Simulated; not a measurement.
# KCrF6Cs2, PBE +U: a self-consistent calculation at fixed positions

Program: an electronic-structure code (development build), plane waves with its own PAW datasets. The cell is strained, with displaced atoms. It was generated, and needn't be a real material.

## Input

Lengths are in Å, energies in eV and positions fractional. Keys for the starting density, mixing and convergence are left out.

```yaml
crystal:
  lattice:
    - [-0.064145, 4.579328, 4.523014]
    - [4.509062, -0.038868, 4.497737]
    - [4.52478, 4.56977, -0.054587]
  atoms:
    - { symbol: K, position: [0.487818, 0.522098, 0.491238] }
    - { symbol: Cr, position: [0.003468, 0.011182, 0.008973] }
    - { symbol: F, position: [0.781501, 0.234956, 0.205601] }
    - { symbol: F, position: [0.189741, 0.776042, 0.237271] }
    - { symbol: F, position: [0.226585, 0.767746, 0.778786] }
    - { symbol: F, position: [0.767427, 0.245499, 0.76789] }
    - { symbol: F, position: [0.220535, 0.213117, 0.7782] }
    - { symbol: F, position: [0.79739, 0.779279, 0.201091] }
    - { symbol: Cs, position: [0.264649, 0.253018, 0.250088] }
    - { symbol: Cs, position: [0.755247, 0.753245, 0.766799] }
kpoints:
  mp_grid: { grid: [4, 4, 4], shift: [0.5, 0.5, 0.0] }
magnetization:
  spin_polarized: true
scf:
  occupations: { method: fermi_dirac }
hamiltonian:
  pseudopotentials: { kind: paw }
  xc: pbe
  hubbard:
    projectors: all-electron-ortho-atomic
    sites: [{ species: Cr, l: d, u_eff: 5.49 }]
    double_counting: amf
basis:
  ecutwfc: 420
```

## Result

- Free energy: -21121.0759 eV per cell, -2112.1076 eV per atom (its zero depends on the PAW datasets)
- Energy extrapolated to zero smearing: -21121.0759 eV per cell
- Valence electrons: 83
- k-points at the start of the run: 32
- Spin: collinear
- Total spin moment of the cell: about 1.0 μB

Electrons near each atom are the smooth valence density's integral over a sphere (radii in Å: K 1.40, Cr 1.40, F 0.96, Cs 1.40). The spheres may overlap, only waves up to 11 Å⁻¹ are summed, and the values aren't ionic charges. The spin moments are the program's own, from other spheres that don't overlap.

| Atom | Electrons | Spin moment, μB |
|---|---|---|
| K 1 | 7.91 | 0.00 |
| Cr 2 | 13.62 | 0.71 |
| F 3 | 6.71 | 0.01 |
| F 4 | 6.72 | 0.01 |
| F 5 | 6.68 | 0.01 |
| F 6 | 6.67 | 0.01 |
| F 7 | 6.71 | 0.05 |
| F 8 | 6.70 | 0.04 |
| Cs 9 | 6.69 | 0.00 |
| Cs 10 | 6.70 | 0.00 |

Eigenvalues of the Hubbard occupation matrices (spin up; spin down):

- Cr 2 3d: 0.07 0.20 0.21 0.98 0.98; 0.09 0.10 0.22 0.25 0.99

Long-wave Fourier components of the smooth valence density, as its integral over the cell times exp(-iG·r), in electrons:

| h k l | d, Å | Re | Im |
|---|---|---|---|
| 1 0 0 | 5.304 | 12.8 | -0.55 |
| 0 0 1 | 5.289 | 12.6 | -0.67 |
| 0 1 0 | 5.264 | 9.95 | 0.15 |
| 1 1 1 | 5.205 | 12.1 | -1.22 |
| 1 0 1 | 4.594 | 20.7 | 0.23 |
| 0 1 1 | 4.548 | 20.5 | -1.62 |
| 1 1 0 | 4.537 | 21.1 | 0.23 |
| 1 -1 0 | 3.249 | 11.6 | -1.59 |
| 1 0 -1 | 3.241 | 12.5 | 4.12 |
| 0 1 -1 | 3.239 | 11.6 | -0.59 |
| 2 1 1 | 3.217 | 12.7 | -4.32 |
| 1 1 2 | 3.215 | 11.4 | -2.89 |
| 1 2 1 | 3.184 | 11.0 | -4.72 |
| 1 -1 1 | 2.773 | 2.55 | -2.21 |

This state isn't known to be the ground state.
